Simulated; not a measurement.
# Ce2, a composed functional: a self-consistent calculation at fixed positions

Program: an electronic-structure code (development build), plane waves with its own PAW datasets. The cell is strained, with displaced atoms. It was generated, and needn't be a real material.

## Input

Lengths are in Å, energies in eV and positions fractional. Keys for the starting density, mixing and convergence are left out.

```yaml
crystal:
  lattice:
    - [1.5997685, 3.02935163, 0.00034221]
    - [1.56268123, -3.01024925, 0.02284356]
    - [-0.0393124, 0.01965075, -5.30177265]
  atoms:
    - { symbol: Ce, position: [0.1082957, 0.89820539, 0.75677643] }
    - { symbol: Ce, position: [0.89180059, 0.11595218, 0.24673375] }
kpoints:
  mp_grid: { grid: [4, 4, 2], shift: [0, 0, 0] }
magnetization:
  spin_polarized: false
scf:
  occupations: { method: fermi_dirac, width: 0.0566 }
hamiltonian:
  pseudopotentials: { kind: paw }
  xc:
    exchange: pbe
    correlation: pbe
    exx: { coeff: 0.157, omega: 0.234 }
basis:
  ecutwfc: 420
```

## Result

The hybrid ran on the mesh above. Its free energy and density were then corrected to a 6×6×4 mesh, by adding the change that a PBE run showed between the two meshes.

- Free energy: -13154.3743 eV per cell, -6577.1872 eV per atom (its zero depends on the PAW datasets)
- Valence electrons: 24
- k-points at the start of the run: 20
- Spin: not polarised

Electrons near each atom are the smooth valence density's integral over a sphere (radii in Å: Ce 1.40). The spheres may overlap, only waves up to 11 Å⁻¹ are summed, and the values aren't ionic charges.

| Atom | Electrons |
|---|---|
| Ce 1 | 9.64 |
| Ce 2 | 9.64 |

Long-wave Fourier components of the smooth valence density, as its integral over the cell times exp(-iG·r), in electrons:

| h k l | d, Å | Re | Im |
|---|---|---|---|
| 0 0 1 | 5.301 | 0.56 | -0.01 |
| 1 -1 0 | 3.020 | 1.92 | 0.08 |
| 1 0 0 | 2.816 | 6.25 | 0.00 |
| 0 1 0 | 2.787 | 6.09 | -0.27 |
| 0 0 2 | 2.651 | -6.87 | 0.15 |
| 1 -1 1 | 2.632 | 6.68 | 0.22 |
| 1 -1 -1 | 2.615 | -6.45 | -0.36 |
| 1 0 -1 | 2.497 | -3.58 | -0.04 |
| 0 1 -1 | 2.484 | 3.89 | -0.13 |
| 1 0 1 | 2.477 | 3.84 | -0.04 |
| 0 1 1 | 2.450 | -3.43 | 0.19 |
| 1 -1 2 | 2.000 | -0.38 | -0.01 |
| 1 -1 -2 | 1.985 | -0.67 | -0.04 |
| 1 0 -2 | 1.939 | -1.97 | -0.04 |

This state isn't known to be the ground state.
